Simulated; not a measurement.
# BO2C4H9, r2SCAN: a self-consistent calculation at fixed positions

Program: an electronic-structure code (development build), plane waves with its own PAW datasets. The system is an isolated atom, molecule or cluster in a periodic box.

## Input

Lengths are in Å, energies in eV and positions fractional. Keys for the starting density, mixing and convergence are left out.

```yaml
crystal:
  lattice:
    - [14.426064, 0.0, 0.0]
    - [0.0, 12.51262, 0.0]
    - [0.0, 0.0, 12.966921]
  atoms:
    - { symbol: B, position: [0.461602074, 0.573293428, 0.47065143] }
    - { symbol: O, position: [0.375034967, 0.520363891, 0.438079944] }
    - { symbol: C, position: [0.380073612, 0.407109913, 0.458569732] }
    - { symbol: O, position: [0.48325868, 0.580635119, 0.585638868] }
    - { symbol: C, position: [0.582286733, 0.56011773, 0.592632618] }
    - { symbol: C, position: [0.631890875, 0.546252625, 0.493585857] }
    - { symbol: C, position: [0.555131527, 0.549244666, 0.407351411] }
    - { symbol: H, position: [0.320158847, 0.369117897, 0.433095216] }
    - { symbol: H, position: [0.43630261, 0.376307918, 0.419303394] }
    - { symbol: H, position: [0.390393253, 0.399500497, 0.540632954] }
    - { symbol: H, position: [0.592449596, 0.492840235, 0.643814288] }
    - { symbol: H, position: [0.612546201, 0.630882103, 0.629686769] }
    - { symbol: H, position: [0.679841153, 0.604369028, 0.475390436] }
    - { symbol: H, position: [0.661744942, 0.465980788, 0.492893181] }
    - { symbol: H, position: [0.551888386, 0.472341697, 0.367065167] }
    - { symbol: H, position: [0.573951212, 0.613819154, 0.356185712] }
kpoints:
  mp_grid: { grid: [1, 1, 1], shift: [0.0, 0.0, 0.0] }
magnetization:
  spin_polarized: false
scf:
  occupations: { method: cold, width: 0.0285 }
  lower_state_search: "off"
hamiltonian:
  pseudopotentials: { kind: paw }
  xc: r2scan
basis:
  ecutwfc: 500
```

## Result

- Free energy: -2443.9120 eV per cell, -152.7445 eV per atom (its zero depends on the PAW datasets)
- Energy extrapolated to zero smearing: -2443.9120 eV per cell
- Valence electrons: 40
- k-points at the start of the run: 1
- Spin: not polarised

Electrons near each atom are the smooth valence density's integral over a sphere (radii in Å: B 1.15, O 0.95, C 1.06, H 0.66). The spheres may overlap, only waves up to 11 Å⁻¹ are summed, and the values aren't ionic charges.

| Atom | Electrons |
|---|---|
| B 1 | 3.77 |
| O 2 | 5.92 |
| C 3 | 4.83 |
| O 4 | 5.85 |
| C 5 | 4.79 |
| C 6 | 4.76 |
| C 7 | 4.56 |
| H 8 | 0.95 |
| H 9 | 0.97 |
| H 10 | 0.90 |
| H 11 | 0.91 |
| H 12 | 0.89 |
| H 13 | 0.97 |
| H 14 | 0.89 |
| H 15 | 0.87 |
| H 16 | 0.89 |

Long-wave Fourier components of the smooth valence density, as its integral over the cell times exp(-iG·r), in electrons:

| h k l | d, Å | Re | Im |
|---|---|---|---|
| 1 0 0 | 14.426 | -31.8 | -0.44 |
| 0 0 1 | 12.967 | -34.6 | -1.67 |
| 0 1 0 | 12.513 | -35.1 | 6.12 |
| 1 0 1 | 9.644 | 24.5 | 1.62 |
| 1 0 -1 | 9.644 | 29.9 | 0.31 |
| 1 1 0 | 9.452 | 23.5 | -5.60 |
| 1 -1 0 | 9.452 | 32.3 | 5.93 |
| 0 1 1 | 9.004 | 28.3 | -3.23 |
| 0 1 -1 | 9.004 | 32.4 | -6.50 |
| 1 1 1 | 7.638 | -15.9 | 3.62 |
| 1 1 -1 | 7.638 | -24.3 | 4.37 |
| 1 -1 1 | 7.638 | -27.1 | -6.32 |
| 1 -1 -1 | 7.638 | -28.3 | -4.15 |
| 2 0 0 | 7.213 | 13.4 | 0.46 |

This state isn't known to be the ground state.
